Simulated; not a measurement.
# Eu2Cl6, r2SCAN: a self-consistent calculation at fixed positions

Program: an electronic-structure code (development build), plane waves with its own PAW datasets. The cell is a known structure type with other elements put in, at an estimated volume. It was generated, and needn't be a real material.

## Input

Lengths are in Å, energies in eV and positions fractional. Keys for the starting density, mixing and convergence are left out.

```yaml
crystal:
  lattice:
    - [3.763635, 6.518806, 0.0]
    - [-3.763635, 6.518806, 0.0]
    - [0.0, 0.0, 4.271812]
  atoms:
    - { symbol: Eu, position: [0.3333, 0.3334, 0.25] }
    - { symbol: Eu, position: [0.6666, 0.6667, 0.75] }
    - { symbol: Cl, position: [0.3882, 0.9136, 0.25] }
    - { symbol: Cl, position: [0.0864, 0.3018, 0.75] }
    - { symbol: Cl, position: [0.6982, 0.3882, 0.25] }
    - { symbol: Cl, position: [0.6118, 0.0864, 0.75] }
    - { symbol: Cl, position: [0.9136, 0.6982, 0.25] }
    - { symbol: Cl, position: [0.3018, 0.6118, 0.75] }
kpoints:
  mp_grid: { grid: [3, 3, 4], shift: [0.0, 0.0, 0.5] }
magnetization:
  spin_polarized: false
scf:
  occupations: { method: cold, width: 0.0645 }
hamiltonian:
  pseudopotentials: { kind: paw }
  xc: r2scan
basis:
  ecutwfc: 500
```

## Result

- Free energy: -24066.6998 eV per cell, -3008.3375 eV per atom (its zero depends on the PAW datasets)
- Energy extrapolated to zero smearing: -24066.6998 eV per cell
- Valence electrons: 76
- k-points at the start of the run: 18 (the crystal's symmetry wasn't imposed)
- Spin: not polarised

Electrons near each atom are the smooth valence density's integral over a sphere (radii in Å: Eu 1.40, Cl 1.28). The spheres may overlap, only waves up to 11 Å⁻¹ are summed, and the values aren't ionic charges.

| Atom | Electrons |
|---|---|
| Eu 1 | 14.42 |
| Eu 2 | 14.42 |
| Cl 3 | 6.23 |
| Cl 4 | 6.23 |
| Cl 5 | 6.23 |
| Cl 6 | 6.23 |
| Cl 7 | 6.23 |
| Cl 8 | 6.23 |

Long-wave Fourier components of the smooth valence density, as its integral over the cell times exp(-iG·r), in electrons:

| h k l | d, Å | Re | Im |
|---|---|---|---|
| 0 1 0 | 6.519 | -17.1 | 0.00 |
| 1 0 0 | 6.519 | -17.1 | 0.00 |
| 1 1 0 | 6.519 | -17.1 | 0.00 |
| 1 -1 0 | 3.764 | 12.2 | 0.01 |
| 1 2 0 | 3.764 | 12.2 | 0.00 |
| 2 1 0 | 3.764 | 12.2 | 0.00 |
| 0 1 1 | 3.573 | -11.6 | 0.00 |
| 0 1 -1 | 3.573 | 11.6 | 0.00 |
| 1 0 1 | 3.573 | -11.6 | 0.00 |
| 1 0 -1 | 3.573 | 11.6 | 0.00 |
| 1 1 1 | 3.573 | 11.6 | 0.01 |
| 1 1 -1 | 3.573 | -11.6 | 0.01 |
| 0 2 0 | 3.259 | -11.3 | 0.00 |
| 2 0 0 | 3.259 | -11.3 | 0.00 |

This state isn't known to be the ground state.
